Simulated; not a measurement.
# Ni3As3Mn3, PBEsol: a self-consistent calculation at fixed positions

Program: an electronic-structure code (development build), plane waves with its own PAW datasets. The cell is a known structure type with other elements put in, then strained and with its atoms displaced. It was generated, and needn't be a real material.

## Input

Lengths are in Å, energies in eV and positions fractional. Keys for the starting density, mixing and convergence are left out.

```yaml
crystal:
  lattice:
    - [6.183278, 0.005433, 0.005967]
    - [-3.086934, 5.342197, 0.006339]
    - [0.003376, 0.006091, 3.496667]
  atoms:
    - { symbol: Ni, position: [0.247544, 0.987171, 0.998111] }
    - { symbol: Ni, position: [0.726794, 0.730964, 0.998601] }
    - { symbol: Ni, position: [0.013889, 0.266601, 0.01302] }
    - { symbol: As, position: [0.344241, 0.678626, 0.006412] }
    - { symbol: As, position: [0.667125, 0.321154, 0.002279] }
    - { symbol: As, position: [0.012788, 0.012093, 0.490062] }
    - { symbol: Mn, position: [0.58849, 0.9984, 0.47927] }
    - { symbol: Mn, position: [0.410872, 0.400422, 0.529207] }
    - { symbol: Mn, position: [0.994479, 0.572458, 0.526568] }
kpoints:
  mp_grid: { grid: [4, 4, 5], shift: [0.0, 0.5, 0.0] }
magnetization:
  spin_polarized: false
scf:
  occupations: { method: fermi_dirac }
  lower_state_search: "off"
hamiltonian:
  pseudopotentials: { kind: paw }
  xc: pbesol
basis:
  ecutwfc: 420
```

## Result

- Free energy: -43460.6854 eV per cell, -4828.9650 eV per atom (its zero depends on the PAW datasets)
- Energy extrapolated to zero smearing: -43460.4654 eV per cell
- Valence electrons: 144
- k-points at the start of the run: 40
- Spin: not polarised

Electrons near each atom are the smooth valence density's integral over a sphere (radii in Å: Ni 1.38, As 1.40, Mn 1.40). The spheres may overlap, only waves up to 11 Å⁻¹ are summed, and the values aren't ionic charges.

| Atom | Electrons |
|---|---|
| Ni 1 | 18.12 |
| Ni 2 | 17.99 |
| Ni 3 | 18.10 |
| As 4 | 14.63 |
| As 5 | 14.56 |
| As 6 | 14.63 |
| Mn 7 | 14.63 |
| Mn 8 | 14.59 |
| Mn 9 | 14.54 |

Long-wave Fourier components of the smooth valence density, as the integral over the cell of the density times exp(-iG·r), in electrons:

| h k l | d, Å | Re | Im |
|---|---|---|---|
| 1 0 0 | 5.356 | 4.18 | -1.73 |
| 1 -1 0 | 5.348 | 4.43 | 0.92 |
| 0 1 0 | 5.345 | 4.98 | -1.50 |
| 0 0 1 | 3.497 | 21.0 | 0.32 |
| 2 -1 0 | 3.092 | 1.40 | 5.85 |
| 1 1 0 | 3.090 | 0.93 | -13.6 |
| 1 -2 0 | 3.085 | 2.55 | -7.99 |
| 1 0 1 | 2.933 | -0.22 | -0.68 |
| 0 1 1 | 2.931 | -1.58 | -1.34 |
| 1 -1 -1 | 2.927 | -3.80 | -0.58 |
| 1 -1 1 | 2.927 | 2.49 | 2.03 |
| 1 0 -1 | 2.923 | -2.89 | -0.34 |
| 0 1 -1 | 2.921 | -0.21 | 7.77 |
| 2 0 0 | 2.678 | 6.58 | -6.55 |

This state isn't known to be the ground state. Spin polarisation was switched off, and a magnetic state may lie much lower.
